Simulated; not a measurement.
# La4Te4, PBE: a self-consistent calculation at fixed positions

Program: an electronic-structure code (development build), plane waves with its own PAW datasets. The cell is a crystal's, with a point defect. It was generated, and needn't be a real material.

## Input

Lengths are in Å, energies in eV and positions fractional. Keys for the starting density, mixing and convergence are left out.

```yaml
crystal:
  lattice:
    - [-3.207367, 3.242695, 6.406806]
    - [3.238487, -3.246201, 6.424119]
    - [3.222243, 3.243764, 0.006904]
  atoms:
    - { symbol: La, position: [0.976096, 0.01428, 0.999682] }
    - { symbol: La, position: [0.002351, 0.499783, 0.526787] }
    - { symbol: Te, position: [0.5058, 0.011131, 0.418928] }
    - { symbol: La, position: [0.485876, 0.519902, 0.995366] }
    - { symbol: La, position: [0.234025, 0.259318, 0.024108] }
    - { symbol: Te, position: [0.263169, 0.756397, 0.484943] }
    - { symbol: Te, position: [0.735473, 0.288418, 0.544849] }
    - { symbol: Te, position: [0.771309, 0.72419, 0.986087] }
kpoints:
  mp_grid: { grid: [3, 3, 4], shift: [0.0, 0.5, 0.0] }
magnetization:
  spin_polarized: false
scf:
  occupations: { method: fermi_dirac }
  lower_state_search: "off"
hamiltonian:
  pseudopotentials: { kind: paw }
  xc: pbe
basis:
  ecutwfc: 420
```

## Result

- Free energy: -52925.8661 eV per cell, -6615.7333 eV per atom (its zero depends on the PAW datasets)
- Energy extrapolated to zero smearing: -52925.7142 eV per cell
- Valence electrons: 108
- k-points at the start of the run: 19
- Spin: not polarised

Electrons near each atom are the smooth valence density's integral over a sphere (radii in Å: La 1.40, Te 1.40). The spheres may overlap, only waves up to 11 Å⁻¹ are summed, and the values aren't ionic charges.

| Atom | Electrons |
|---|---|
| La 1 | 8.22 |
| La 2 | 8.38 |
| Te 3 | 14.08 |
| La 4 | 8.28 |
| La 5 | 8.44 |
| Te 6 | 14.20 |
| Te 7 | 14.25 |
| Te 8 | 14.23 |

Long-wave Fourier components of the smooth valence density, as its integral over the cell times exp(-iG·r), in electrons:

| h k l | d, Å | Re | Im |
|---|---|---|---|
| 0 1 0 | 7.461 | -0.39 | 4.88 |
| 1 0 0 | 7.434 | -5.16 | 6.22 |
| 1 1 0 | 6.415 | -0.41 | -2.77 |
| 1 -1 0 | 4.573 | -11.7 | -3.37 |
| 0 0 1 | 4.572 | -9.31 | -2.33 |
| 1 0 1 | 3.907 | 2.32 | 12.4 |
| 0 1 -1 | 3.905 | -6.14 | 13.4 |
| 0 1 1 | 3.892 | -2.39 | -1.84 |
| 1 0 -1 | 3.882 | 14.2 | -0.14 |
| 1 2 0 | 3.880 | -5.79 | -2.09 |
| 2 1 0 | 3.869 | 1.80 | -6.08 |
| 0 2 0 | 3.731 | -9.78 | -0.84 |
| 1 1 1 | 3.729 | -11.2 | 8.00 |
| 1 1 -1 | 3.718 | -13.0 | -5.08 |

This state isn't known to be the ground state.
